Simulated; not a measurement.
# SbAu2, r2SCAN: a self-consistent calculation at fixed positions

Program: an electronic-structure code (development build), plane waves with its own PAW datasets. The cell is a known structure type with other elements put in, at an estimated volume. It was generated, and needn't be a real material.

## Input

Lengths are in Å, energies in eV and positions fractional. Keys for the starting density, mixing and convergence are left out.

```yaml
crystal:
  lattice:
    - [0.0, 3.727947, 0.0]
    - [3.727947, 0.0, 0.0]
    - [1.863973, 1.863973, -4.540318]
  atoms:
    - { symbol: Sb, position: [0.0, 0.0, 0.0] }
    - { symbol: Au, position: [0.333, 0.333, 0.334] }
    - { symbol: Au, position: [0.667, 0.667, 0.666] }
kpoints:
  mp_grid: { grid: [5, 5, 4], shift: [0.0, 0.0, 0.0] }
magnetization:
  spin_polarized: false
scf:
  occupations: { method: gaussian, width: 0.088 }
  lower_state_search: "off"
hamiltonian:
  pseudopotentials: { kind: paw }
  xc: r2scan
basis:
  ecutwfc: 500
```

## Result

- Free energy: -32825.6425 eV per cell, -10941.8808 eV per atom (its zero depends on the PAW datasets)
- Energy extrapolated to zero smearing: -32825.6394 eV per cell
- Valence electrons: 53
- k-points at the start of the run: 33
- Spin: not polarised

Electrons near each atom are the smooth valence density's integral over a sphere (radii in Å: Sb 1.40, Au 1.40). The spheres may overlap, only waves up to 11 Å⁻¹ are summed, and the values aren't ionic charges.

| Atom | Electrons |
|---|---|
| Sb 1 | 12.96 |
| Au 2 | 17.78 |
| Au 3 | 17.78 |

Long-wave Fourier components of the smooth valence density, as its integral over the cell times exp(-iG·r), in electrons:

| h k l | d, Å | Re | Im |
|---|---|---|---|
| 0 0 1 | 4.540 | -3.83 | 0.00 |
| 0 1 1 | 3.449 | -3.25 | 0.00 |
| 1 0 1 | 3.449 | -3.25 | 0.00 |
| 0 1 0 | 3.449 | -3.24 | 0.00 |
| 1 0 0 | 3.449 | -3.24 | 0.00 |
| 1 1 1 | 2.636 | 28.5 | 0.00 |
| 1 -1 0 | 2.636 | 28.5 | 0.00 |
| 0 1 2 | 2.350 | 25.0 | 0.00 |
| 1 0 2 | 2.350 | 25.0 | 0.00 |
| 0 1 -1 | 2.350 | 25.0 | 0.00 |
| 1 0 -1 | 2.350 | 25.0 | 0.00 |
| 1 1 2 | 2.280 | -1.88 | 0.00 |
| 1 -1 1 | 2.280 | -1.87 | 0.00 |
| 1 -1 -1 | 2.280 | -1.87 | 0.00 |

This state isn't known to be the ground state.
